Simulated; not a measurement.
# HfAu, PBE: a self-consistent calculation at fixed positions

Program: an electronic-structure code (development build), plane waves with its own PAW datasets. The cell is a known structure type with other elements put in, at an estimated volume. It was generated, and needn't be a real material.

## Input

Lengths are in Å, energies in eV and positions fractional. Keys for the starting density, mixing and convergence are left out.

```yaml
crystal:
  lattice:
    - [3.33773, 0.0, 0.0]
    - [0.0, 3.33773, 0.0]
    - [0.0, 0.0, 3.33773]
  atoms:
    - { symbol: Hf, position: [0.0, 0.0, 0.0] }
    - { symbol: Au, position: [0.5, 0.5, 0.5] }
kpoints:
  mp_grid: { grid: [5, 5, 5], shift: [0.0, 0.0, 0.0] }
magnetization:
  spin_polarized: false
scf:
  occupations: { method: fermi_dirac }
  lower_state_search: "off"
hamiltonian:
  pseudopotentials: { kind: paw }
  xc: pbe
basis:
  ecutwfc: 420
```

## Result

- Free energy: -28871.5119 eV per cell, -14435.7560 eV per atom (its zero depends on the PAW datasets)
- Energy extrapolated to zero smearing: -28871.4745 eV per cell
- Valence electrons: 45
- k-points at the start of the run: 10
- Spin: not polarised

Electrons near each atom are the smooth valence density's integral over a sphere (radii in Å: Hf 1.40, Au 1.40). The spheres may overlap, only waves up to 11 Å⁻¹ are summed, and the values aren't ionic charges.

| Atom | Electrons |
|---|---|
| Hf 1 | 23.97 |
| Au 2 | 18.08 |

Long-wave Fourier components of the smooth valence density, as the integral over the cell of the density times exp(-iG·r), in electrons:

| h k l | d, Å | Re | Im |
|---|---|---|---|
| 0 0 1 | 3.338 | 5.76 | 0.00 |
| 0 1 0 | 3.338 | 5.76 | 0.00 |
| 1 0 0 | 3.338 | 5.76 | 0.00 |
| 0 1 1 | 2.360 | 23.3 | 0.00 |
| 0 1 -1 | 2.360 | 23.3 | 0.00 |
| 1 0 1 | 2.360 | 23.3 | 0.00 |
| 1 0 -1 | 2.360 | 23.3 | 0.00 |
| 1 1 0 | 2.360 | 23.3 | 0.00 |
| 1 -1 0 | 2.360 | 23.3 | 0.00 |
| 1 1 1 | 1.927 | 5.12 | 0.00 |
| 1 1 -1 | 1.927 | 5.12 | 0.00 |
| 1 -1 1 | 1.927 | 5.12 | 0.00 |
| 1 -1 -1 | 1.927 | 5.12 | 0.00 |
| 0 0 2 | 1.669 | 14.4 | 0.00 |

This state isn't known to be the ground state.
